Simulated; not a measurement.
# IrO6K2Sr, a composed functional: a self-consistent calculation at fixed positions

Program: an electronic-structure code (development build), plane waves with its own PAW datasets. The cell is a known structure type with other elements put in, at an estimated volume. It was generated, and needn't be a real material.

## Input

Lengths are in Å, energies in eV and positions fractional. Keys for the starting density, mixing and convergence are left out.

```yaml
crystal:
  lattice:
    - [6.074917, 0.0, 0.0]
    - [2.993276, 5.286297, 0.0]
    - [2.993276, 1.744928, 4.990003]
  atoms:
    - { symbol: Ir, position: [0.5, 0.5, 0.5] }
    - { symbol: O, position: [0.7222, 0.7222, 0.2747] }
    - { symbol: O, position: [0.2747, 0.7222, 0.7222] }
    - { symbol: O, position: [0.7222, 0.2747, 0.7222] }
    - { symbol: O, position: [0.2778, 0.2778, 0.7253] }
    - { symbol: O, position: [0.2778, 0.7253, 0.2778] }
    - { symbol: O, position: [0.7253, 0.2778, 0.2778] }
    - { symbol: K, position: [0.2505, 0.2505, 0.2505] }
    - { symbol: K, position: [0.7495, 0.7495, 0.7495] }
    - { symbol: Sr, position: [0.0, 0.0, 0.0] }
kpoints:
  mp_grid: { grid: [4, 4, 4], shift: [0.0, 0.0, 0.0] }
magnetization:
  spin_polarized: false
scf:
  occupations: { method: fermi_dirac }
  lower_state_search: "off"
hamiltonian:
  pseudopotentials: { kind: paw }
  xc: { exchange: rpbe, correlation: none }
basis:
  ecutwfc: 420
```

## Result

- Free energy: -21732.4630 eV per cell, -2173.2463 eV per atom (its zero depends on the PAW datasets)
- Energy extrapolated to zero smearing: -21732.3739 eV per cell
- Valence electrons: 81
- k-points at the start of the run: 13
- Spin: not polarised

Electrons near each atom are the smooth valence density's integral over a sphere (radii in Å: Ir 1.40, O 0.95, K 1.40, Sr 1.40). The spheres may overlap, only waves up to 11 Å⁻¹ are summed, and the values aren't ionic charges.

| Atom | Electrons |
|---|---|
| Ir 1 | 16.78 |
| O 2 | 5.64 |
| O 3 | 5.64 |
| O 4 | 5.64 |
| O 5 | 5.64 |
| O 6 | 5.64 |
| O 7 | 5.64 |
| K 8 | 7.82 |
| K 9 | 7.82 |
| Sr 10 | 8.21 |

Long-wave Fourier components of the smooth valence density, as its integral over the cell times exp(-iG·r), in electrons:

| h k l | d, Å | Re | Im |
|---|---|---|---|
| 0 0 1 | 4.990 | -11.7 | 0.00 |
| 0 1 0 | 4.990 | -11.7 | 0.00 |
| 1 0 0 | 4.990 | -11.7 | 0.00 |
| 1 1 1 | 4.942 | -12.3 | 0.00 |
| 0 1 1 | 4.311 | 17.2 | 0.00 |
| 1 0 1 | 4.311 | 17.2 | 0.00 |
| 1 1 0 | 4.311 | 17.2 | 0.00 |
| 0 1 -1 | 3.059 | 16.6 | 0.00 |
| 1 0 -1 | 3.059 | 16.6 | 0.00 |
| 1 -1 0 | 3.059 | 16.6 | 0.00 |
| 1 2 1 | 3.037 | 16.7 | 0.00 |
| 1 1 2 | 3.037 | 16.7 | 0.00 |
| 2 1 1 | 3.037 | 16.7 | 0.00 |
| 1 -1 1 | 2.608 | -2.94 | 0.00 |

This state isn't known to be the ground state.
